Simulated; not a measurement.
# SrPt3Al2, revPBE: a self-consistent calculation at fixed positions

Program: an electronic-structure code (development build), plane waves with its own PAW datasets. The cell is strained, with displaced atoms. It was generated, and needn't be a real material.

## Input

Lengths are in Å, energies in eV and positions fractional. Keys for the starting density, mixing and convergence are left out.

```yaml
crystal:
  lattice:
    - [5.661045, 0.065517, 0.096938]
    - [-2.773783, 4.995148, 0.027229]
    - [0.066656, 0.060104, 3.900371]
  atoms:
    - { symbol: Sr, position: [0.955453, 0.984157, 0.030214] }
    - { symbol: Pt, position: [0.495836, 0.959291, 0.480022] }
    - { symbol: Pt, position: [0.47518, 0.51658, 0.460773] }
    - { symbol: Pt, position: [0.95241, 0.477767, 0.521143] }
    - { symbol: Al, position: [0.669863, 0.324716, 0.016648] }
    - { symbol: Al, position: [0.350647, 0.653577, 0.925951] }
kpoints:
  mp_grid: { grid: [4, 4, 5], shift: [0.0, 0.0, 0.0] }
magnetization:
  spin_polarized: false
scf:
  occupations: { method: fermi_dirac }
  lower_state_search: "off"
hamiltonian:
  pseudopotentials: { kind: paw }
  xc: revpbe
basis:
  ecutwfc: 420
```

## Result

- Free energy: -42230.8698 eV per cell, -7038.4783 eV per atom (its zero depends on the PAW datasets)
- Energy extrapolated to zero smearing: -42230.8413 eV per cell
- Valence electrons: 70
- k-points at the start of the run: 42
- Spin: not polarised

Electrons near each atom are the smooth valence density's integral over a sphere (radii in Å: Sr 1.40, Pt 1.40, Al 1.40). The spheres may overlap, only waves up to 11 Å⁻¹ are summed, and the values aren't ionic charges.

| Atom | Electrons |
|---|---|
| Sr 1 | 8.10 |
| Pt 2 | 17.23 |
| Pt 3 | 17.33 |
| Pt 4 | 17.12 |
| Al 5 | 2.56 |
| Al 6 | 2.97 |

Long-wave Fourier components of the smooth valence density, as its integral over the cell times exp(-iG·r), in electrons:

| h k l | d, Å | Re | Im |
|---|---|---|---|
| 0 1 0 | 5.025 | -9.73 | 3.86 |
| 1 0 0 | 4.977 | -10.2 | 3.82 |
| 1 -1 0 | 4.884 | -9.16 | 6.31 |
| 0 0 1 | 3.897 | -31.0 | -3.84 |
| 1 0 1 | 3.137 | 15.0 | 4.67 |
| 0 1 1 | 3.125 | 15.9 | -3.23 |
| 1 -1 1 | 3.068 | 16.4 | -6.41 |
| 0 1 -1 | 3.036 | 14.2 | -0.83 |
| 1 -1 -1 | 3.025 | 14.0 | 0.99 |
| 1 0 -1 | 3.004 | 15.1 | -4.35 |
| 1 1 0 | 2.911 | -4.28 | -5.35 |
| 1 -2 0 | 2.855 | -3.51 | 1.51 |
| 2 -1 0 | 2.829 | -4.07 | -9.16 |
| 0 2 0 | 2.513 | 28.6 | 5.73 |

This state isn't known to be the ground state.
